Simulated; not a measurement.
# Bi2O6Sn2, PBE: a self-consistent calculation at fixed positions

Program: an electronic-structure code (development build), plane waves with its own PAW datasets. The cell is a known structure type with other elements put in, then strained and with its atoms displaced. It was generated, and needn't be a real material.

## Input

Lengths are in Å, energies in eV and positions fractional. Keys for the starting density, mixing and convergence are left out.

```yaml
crystal:
  lattice:
    - [2.853484, 4.794849, -0.100299]
    - [-2.776353, 4.750318, -0.020603]
    - [-0.0919, -3.239695, 4.782728]
  atoms:
    - { symbol: Bi, position: [0.988586, 0.004111, 0.991808] }
    - { symbol: Bi, position: [0.494941, 0.495309, 0.497129] }
    - { symbol: O, position: [0.492968, 0.435804, 0.887037] }
    - { symbol: O, position: [0.948416, 0.489368, 0.871321] }
    - { symbol: O, position: [0.437699, 0.94926, 0.874165] }
    - { symbol: O, position: [0.449974, 0.929214, 0.373953] }
    - { symbol: O, position: [0.940863, 0.994227, 0.376123] }
    - { symbol: O, position: [0.992481, 0.444129, 0.374561] }
    - { symbol: Sn, position: [0.221288, 0.221636, 0.668679] }
    - { symbol: Sn, position: [0.719293, 0.723492, 0.168911] }
kpoints:
  mp_grid: { grid: [4, 4, 4], shift: [0.0, 0.5, 0.0] }
magnetization:
  spin_polarized: false
scf:
  occupations: { method: fermi_dirac }
  lower_state_search: "off"
hamiltonian:
  pseudopotentials: { kind: paw }
  xc: pbe
basis:
  ecutwfc: 420
```

## Result

- Free energy: -40239.8717 eV per cell, -4023.9872 eV per atom (its zero depends on the PAW datasets)
- Energy extrapolated to zero smearing: -40239.8238 eV per cell
- Valence electrons: 94
- k-points at the start of the run: 32
- Spin: not polarised

Electrons near each atom are the smooth valence density's integral over a sphere (radii in Å: Bi 1.40, O 0.95, Sn 1.40). The spheres may overlap, only waves up to 11 Å⁻¹ are summed, and the values aren't ionic charges.

| Atom | Electrons |
|---|---|
| Bi 1 | 12.68 |
| Bi 2 | 12.68 |
| O 3 | 5.80 |
| O 4 | 5.74 |
| O 5 | 5.79 |
| O 6 | 5.74 |
| O 7 | 5.79 |
| O 8 | 5.78 |
| Sn 9 | 13.26 |
| Sn 10 | 13.14 |

Long-wave Fourier components of the smooth valence density, as its integral over the cell times exp(-iG·r), in electrons:

| h k l | d, Å | Re | Im |
|---|---|---|---|
| 0 0 1 | 4.740 | 0.15 | 0.16 |
| 0 1 0 | 4.577 | 0.12 | -0.71 |
| 1 0 0 | 4.565 | -0.14 | 0.37 |
| 1 1 -1 | 4.557 | 0.28 | 0.40 |
| 1 0 -1 | 4.094 | -6.77 | 12.6 |
| 0 1 -1 | 3.966 | -6.62 | 11.5 |
| 1 1 0 | 3.917 | -6.17 | -12.2 |
| 1 1 -2 | 2.885 | 22.7 | -2.77 |
| 0 1 1 | 2.876 | 21.7 | 3.74 |
| 1 0 1 | 2.825 | 20.7 | 4.84 |
| 1 -1 0 | 2.814 | 21.1 | 1.30 |
| 2 1 -1 | 2.788 | 20.8 | 1.57 |
| 1 2 -1 | 2.751 | 20.4 | 0.81 |
| 1 0 -2 | 2.497 | -0.59 | -0.34 |

This state isn't known to be the ground state.
